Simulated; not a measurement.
# Dy2Ru2As2O2, PBE: a self-consistent calculation at fixed positions

Program: an electronic-structure code (development build), plane waves with its own PAW datasets. The cell is strained, with displaced atoms. It was generated, and needn't be a real material.

## Input

Lengths are in Å, energies in eV and positions fractional. Keys for the starting density, mixing and convergence are left out.

```yaml
crystal:
  lattice:
    - [4.06437, -0.0308, 0.017465]
    - [-0.0308, 4.076595, 0.022697]
    - [0.034923, 0.045383, 7.999982]
  atoms:
    - { symbol: Dy, position: [0.265083, 0.271575, 0.116481] }
    - { symbol: Dy, position: [0.748851, 0.732511, 0.862827] }
    - { symbol: Ru, position: [0.752451, 0.260611, 0.502962] }
    - { symbol: Ru, position: [0.253648, 0.757986, 0.505374] }
    - { symbol: As, position: [0.246528, 0.252804, 0.667002] }
    - { symbol: As, position: [0.72452, 0.763765, 0.332417] }
    - { symbol: O, position: [0.7643, 0.25375, 0.994975] }
    - { symbol: O, position: [0.265183, 0.756246, 0.005264] }
kpoints:
  mp_grid: { grid: [5, 5, 3], shift: [0.0, 0.5, 0.0] }
magnetization:
  spin_polarized: false
scf:
  occupations: { method: fermi_dirac }
  lower_state_search: "off"
hamiltonian:
  pseudopotentials: { kind: paw }
  xc: pbe
basis:
  ecutwfc: 420
```

## Result

- Free energy: -43816.6156 eV per cell, -5477.0769 eV per atom (its zero depends on the PAW datasets)
- Energy extrapolated to zero smearing: -43815.8591 eV per cell
- Valence electrons: 114
- k-points at the start of the run: 38
- Spin: not polarised

Electrons near each atom are the smooth valence density's integral over a sphere (radii in Å: Dy 1.40, Ru 1.40, As 1.40, O 0.95). The spheres may overlap, only waves up to 11 Å⁻¹ are summed, and the values aren't ionic charges.

| Atom | Electrons |
|---|---|
| Dy 1 | 18.04 |
| Dy 2 | 17.96 |
| Ru 3 | 15.36 |
| Ru 4 | 15.38 |
| As 5 | 14.54 |
| As 6 | 14.42 |
| O 7 | 5.70 |
| O 8 | 5.70 |

Long-wave Fourier components of the smooth valence density, as its integral over the cell times exp(-iG·r), in electrons:

| h k l | d, Å | Re | Im |
|---|---|---|---|
| 0 0 1 | 7.999 | -6.26 | 2.42 |
| 0 1 0 | 4.076 | -3.01 | 0.02 |
| 1 0 0 | 4.064 | -3.30 | -0.07 |
| 0 0 2 | 4.000 | 21.6 | -1.41 |
| 0 1 1 | 3.648 | -3.18 | -2.17 |
| 1 0 1 | 3.636 | -1.35 | 1.44 |
| 0 1 -1 | 3.615 | -1.98 | -0.32 |
| 1 0 -1 | 3.610 | 0.86 | -3.78 |
| 1 -1 0 | 2.900 | 16.3 | 1.84 |
| 0 1 2 | 2.871 | -40.5 | -2.05 |
| 1 0 2 | 2.863 | -41.3 | -3.53 |
| 1 1 0 | 2.856 | -16.3 | -1.93 |
| 0 1 -2 | 2.839 | 39.3 | -4.34 |
| 1 0 -2 | 2.838 | 41.9 | -2.75 |

This state isn't known to be the ground state.
